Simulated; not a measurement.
# AuTi2, PBEsol: a self-consistent calculation at fixed positions

Program: an electronic-structure code (development build), plane waves with its own PAW datasets. The cell is a known structure type with other elements put in, at an estimated volume. It was generated, and needn't be a real material.

## Input

Lengths are in Å, energies in eV and positions fractional. Keys for the starting density, mixing and convergence are left out.

```yaml
crystal:
  lattice:
    - [0.0, 2.94707528, 2.94707528]
    - [2.94707528, 0.0, 2.94707528]
    - [2.94707528, 2.94707528, 0.0]
  atoms:
    - { symbol: Au, position: [0.0, 0.0, 0.0] }
    - { symbol: Ti, position: [0.25, 0.25, 0.25] }
    - { symbol: Ti, position: [0.75, 0.75, 0.75] }
kpoints:
  mp_grid: { grid: [5, 5, 5], shift: [0.0, 0.0, 0.0] }
magnetization:
  spin_polarized: false
scf:
  occupations: { method: fermi_dirac }
  lower_state_search: "off"
hamiltonian:
  pseudopotentials: { kind: paw }
  xc: pbesol
basis:
  ecutwfc: 420
```

## Result

- Free energy: -17954.2181 eV per cell, -5984.7394 eV per atom (its zero depends on the PAW datasets)
- Energy extrapolated to zero smearing: -17954.1486 eV per cell
- Valence electrons: 43
- k-points at the start of the run: 10
- Spin: not polarised

Electrons near each atom are the smooth valence density's integral over a sphere (radii in Å: Au 1.40, Ti 1.40). The spheres may overlap, only waves up to 11 Å⁻¹ are summed, and the values aren't ionic charges.

| Atom | Electrons |
|---|---|
| Au 1 | 18.44 |
| Ti 2 | 11.19 |
| Ti 3 | 11.19 |

Long-wave Fourier components of the smooth valence density, as its integral over the cell times exp(-iG·r), in electrons:

| h k l | d, Å | Re | Im |
|---|---|---|---|
| 0 0 1 | 3.403 | 12.9 | 0.00 |
| 0 1 0 | 3.403 | 12.9 | 0.00 |
| 1 0 0 | 3.403 | 12.9 | 0.00 |
| 1 1 1 | 3.403 | 12.9 | 0.00 |
| 0 1 1 | 2.947 | -2.88 | 0.00 |
| 1 0 1 | 2.947 | -2.88 | 0.00 |
| 1 1 0 | 2.947 | -2.88 | 0.00 |
| 0 1 -1 | 2.084 | 17.6 | 0.00 |
| 1 0 -1 | 2.084 | 17.6 | 0.00 |
| 1 1 2 | 2.084 | 17.6 | 0.00 |
| 1 2 1 | 2.084 | 17.6 | 0.00 |
| 1 -1 0 | 2.084 | 17.6 | 0.00 |
| 2 1 1 | 2.084 | 17.6 | 0.00 |
| 0 1 2 | 1.777 | 5.46 | 0.00 |

This state isn't known to be the ground state.
